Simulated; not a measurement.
# Y2V2C2Pd, PBE: a self-consistent calculation at fixed positions

Program: an electronic-structure code (development build), plane waves with its own PAW datasets. The cell is a crystal's, with a point defect. It was generated, and needn't be a real material.

## Input

Lengths are in Å, energies in eV and positions fractional. Keys for the starting density, mixing and convergence are left out.

```yaml
crystal:
  lattice:
    - [-6.152586, 3.094578, 3.075612]
    - [3.038224, -0.00918, 3.008654]
    - [3.044921, 3.04771, -0.015877]
  atoms:
    - { symbol: "Y", position: [0.253293, 0.749864, 0.743651] }
    - { symbol: "Y", position: [0.741061, 0.240713, 0.258239] }
    - { symbol: V, position: [0.999673, 0.991086, 0.003139] }
    - { symbol: V, position: [0.506351, 0.513133, 0.495367] }
    - { symbol: C, position: [0.135933, 0.374984, 0.369333] }
    - { symbol: C, position: [0.624036, 0.87877, 0.886257] }
    - { symbol: Pd, position: [0.899667, 0.522686, 0.675347] }
kpoints:
  mp_grid: { grid: [3, 5, 5], shift: [0.0, 0.5, 0.0] }
magnetization:
  spin_polarized: false
scf:
  occupations: { method: fermi_dirac }
  lower_state_search: "off"
hamiltonian:
  pseudopotentials: { kind: paw }
  xc: pbe
basis:
  ecutwfc: 420
```

## Result

- Free energy: -20992.2115 eV per cell, -2998.8874 eV per atom (its zero depends on the PAW datasets)
- Energy extrapolated to zero smearing: -20992.0588 eV per cell
- Valence electrons: 74
- k-points at the start of the run: 38
- Spin: not polarised

Electrons near each atom are the smooth valence density's integral over a sphere (radii in Å: Y 1.40, V 1.40, C 1.06, Pd 1.40). The spheres may overlap, only waves up to 11 Å⁻¹ are summed, and the values aren't ionic charges.

| Atom | Electrons |
|---|---|
| Y 1 | 9.08 |
| Y 2 | 9.21 |
| V 3 | 12.25 |
| V 4 | 11.89 |
| C 5 | 3.40 |
| C 6 | 3.42 |
| Pd 7 | 17.80 |

Long-wave Fourier components of the smooth valence density, as its integral over the cell times exp(-iG·r), in electrons:

| h k l | d, Å | Re | Im |
|---|---|---|---|
| 1 0 0 | 7.104 | 12.5 | 10.1 |
| 0 0 1 | 3.681 | -6.43 | 11.2 |
| 1 -1 -1 | 3.664 | -3.67 | 12.7 |
| 0 1 0 | 3.647 | -12.7 | 3.17 |
| 2 0 0 | 3.552 | 9.58 | 5.76 |
| 1 0 -1 | 3.523 | 8.13 | -8.09 |
| 1 -1 0 | 3.513 | -3.28 | -3.56 |
| 0 1 1 | 3.499 | 10.3 | -7.26 |
| 1 0 1 | 3.062 | 12.3 | 5.53 |
| 2 -1 -1 | 3.059 | 13.3 | 6.87 |
| 1 1 0 | 3.029 | 12.2 | -5.37 |
| 2 -1 0 | 2.811 | -1.13 | -11.6 |
| 2 0 -1 | 2.807 | 9.44 | -7.04 |
| 1 1 1 | 2.789 | 9.10 | -5.16 |

This state isn't known to be the ground state.
